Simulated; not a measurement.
# Ca2Ga2, PBE: a self-consistent calculation at fixed positions

Program: an electronic-structure code (development build), plane waves with its own PAW datasets. The cell is a known structure type with other elements put in, then strained and with its atoms displaced. It was generated, and needn't be a real material.

## Input

Lengths are in Å, energies in eV and positions fractional. Keys for the starting density, mixing and convergence are left out.

```yaml
crystal:
  lattice:
    - [4.20373, -0.082115, -0.138831]
    - [2.20604, -5.449982, -0.181582]
    - [0.134447, -0.085622, -4.063061]
  atoms:
    - { symbol: Ca, position: [0.186891, 0.702453, 0.738561] }
    - { symbol: Ca, position: [0.902895, 0.272737, 0.2701] }
    - { symbol: Ga, position: [0.469834, 0.156653, 0.649287] }
    - { symbol: Ga, position: [0.50694, 0.855856, 0.228281] }
kpoints:
  mp_grid: { grid: [5, 4, 5], shift: [0.5, 0.0, 0.0] }
magnetization:
  spin_polarized: false
scf:
  occupations: { method: fermi_dirac }
  lower_state_search: "off"
hamiltonian:
  pseudopotentials: { kind: paw }
  xc: pbe
basis:
  ecutwfc: 420
```

## Result

- Free energy: -11200.2853 eV per cell, -2800.0713 eV per atom (its zero depends on the PAW datasets)
- Energy extrapolated to zero smearing: -11200.2280 eV per cell
- Valence electrons: 46
- k-points at the start of the run: 51
- Spin: not polarised

Electrons near each atom are the smooth valence density's integral over a sphere (radii in Å: Ca 1.40, Ga 1.40). The spheres may overlap, only waves up to 11 Å⁻¹ are summed, and the values aren't ionic charges.

| Atom | Electrons |
|---|---|
| Ca 1 | 8.54 |
| Ca 2 | 8.61 |
| Ga 3 | 12.16 |
| Ga 4 | 12.14 |

Long-wave Fourier components of the smooth valence density, as its integral over the cell times exp(-iG·r), in electrons:

| h k l | d, Å | Re | Im |
|---|---|---|---|
| 0 1 0 | 5.403 | 9.95 | -0.81 |
| 0 0 1 | 4.054 | -6.21 | -1.93 |
| 1 1 0 | 3.960 | -5.63 | -2.22 |
| 1 0 0 | 3.863 | -12.3 | -3.90 |
| 0 1 1 | 3.307 | 0.14 | 3.63 |
| 0 1 -1 | 3.182 | -4.35 | 8.46 |
| 1 1 1 | 2.947 | -18.1 | -1.96 |
| 1 0 1 | 2.862 | 13.0 | 0.51 |
| 1 2 0 | 2.784 | -5.79 | 1.15 |
| 1 0 -1 | 2.735 | -6.18 | 1.50 |
| 1 1 -1 | 2.731 | 21.6 | -6.56 |
| 0 2 0 | 2.701 | -14.6 | -1.01 |
| 1 -1 0 | 2.684 | -16.7 | 2.23 |
| 1 2 1 | 2.378 | -17.5 | -5.27 |

This state isn't known to be the ground state.
